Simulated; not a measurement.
# Bi2Li2Br2, a composed functional: a self-consistent calculation at fixed positions

Program: an electronic-structure code (development build), plane waves with its own PAW datasets. The cell is a known structure type with other elements put in, at an estimated volume. It was generated, and needn't be a real material.

## Input

Lengths are in Å, energies in eV and positions fractional. Keys for the starting density, mixing and convergence are left out.

```yaml
crystal:
  lattice:
    - [3.942446, 0.0, 0.0]
    - [0.0, 3.942446, 0.0]
    - [0.0, 0.0, 8.156438]
  atoms:
    - { symbol: Bi, position: [0.0, 0.5, 0.153] }
    - { symbol: Bi, position: [0.5, 0.0, 0.847] }
    - { symbol: Li, position: [0.0, 0.0, 0.0] }
    - { symbol: Li, position: [0.5, 0.5, 0.0] }
    - { symbol: Br, position: [0.0, 0.5, 0.65] }
    - { symbol: Br, position: [0.5, 0.0, 0.35] }
kpoints:
  mp_grid: { grid: [5, 5, 3], shift: [0.0, 0.0, 0.5] }
magnetization:
  spin_polarized: false
scf:
  occupations: { method: fermi_dirac }
  lower_state_search: "off"
hamiltonian:
  pseudopotentials: { kind: paw }
  xc: { exchange: r2scan, correlation: pbesol }
basis:
  ecutwfc: 500
```

## Result

- Free energy: -30857.6133 eV per cell, -5142.9355 eV per atom (its zero depends on the PAW datasets)
- Energy extrapolated to zero smearing: -30857.5742 eV per cell
- Valence electrons: 50
- k-points at the start of the run: 12
- Spin: not polarised

Electrons near each atom are the smooth valence density's integral over a sphere (radii in Å: Bi 1.40, Li 1.40, Br 1.40). The spheres may overlap, only waves up to 11 Å⁻¹ are summed, and the values aren't ionic charges.

| Atom | Electrons |
|---|---|
| Bi 1 | 12.95 |
| Bi 2 | 12.95 |
| Li 3 | 3.93 |
| Li 4 | 3.93 |
| Br 5 | 6.03 |
| Br 6 | 6.03 |

Long-wave Fourier components of the smooth valence density, as its integral over the cell times exp(-iG·r), in electrons:

| h k l | d, Å | Re | Im |
|---|---|---|---|
| 0 0 1 | 8.156 | 13.6 | 0.00 |
| 0 0 2 | 4.078 | -5.06 | 0.00 |
| 0 1 1 | 3.550 | 0.00 | 9.02 |
| 0 1 -1 | 3.550 | 0.00 | -9.02 |
| 1 0 1 | 3.550 | 0.00 | -9.02 |
| 1 0 -1 | 3.550 | 0.00 | 9.02 |
| 0 1 2 | 2.834 | 0.00 | 18.7 |
| 0 1 -2 | 2.834 | 0.00 | -18.7 |
| 1 0 2 | 2.834 | 0.00 | -18.7 |
| 1 0 -2 | 2.834 | 0.00 | 18.7 |
| 1 1 0 | 2.788 | -15.9 | 0.00 |
| 1 -1 0 | 2.788 | -15.9 | 0.00 |
| 0 0 3 | 2.719 | -5.43 | 0.00 |
| 1 1 1 | 2.638 | -1.82 | 0.00 |

This state isn't known to be the ground state.
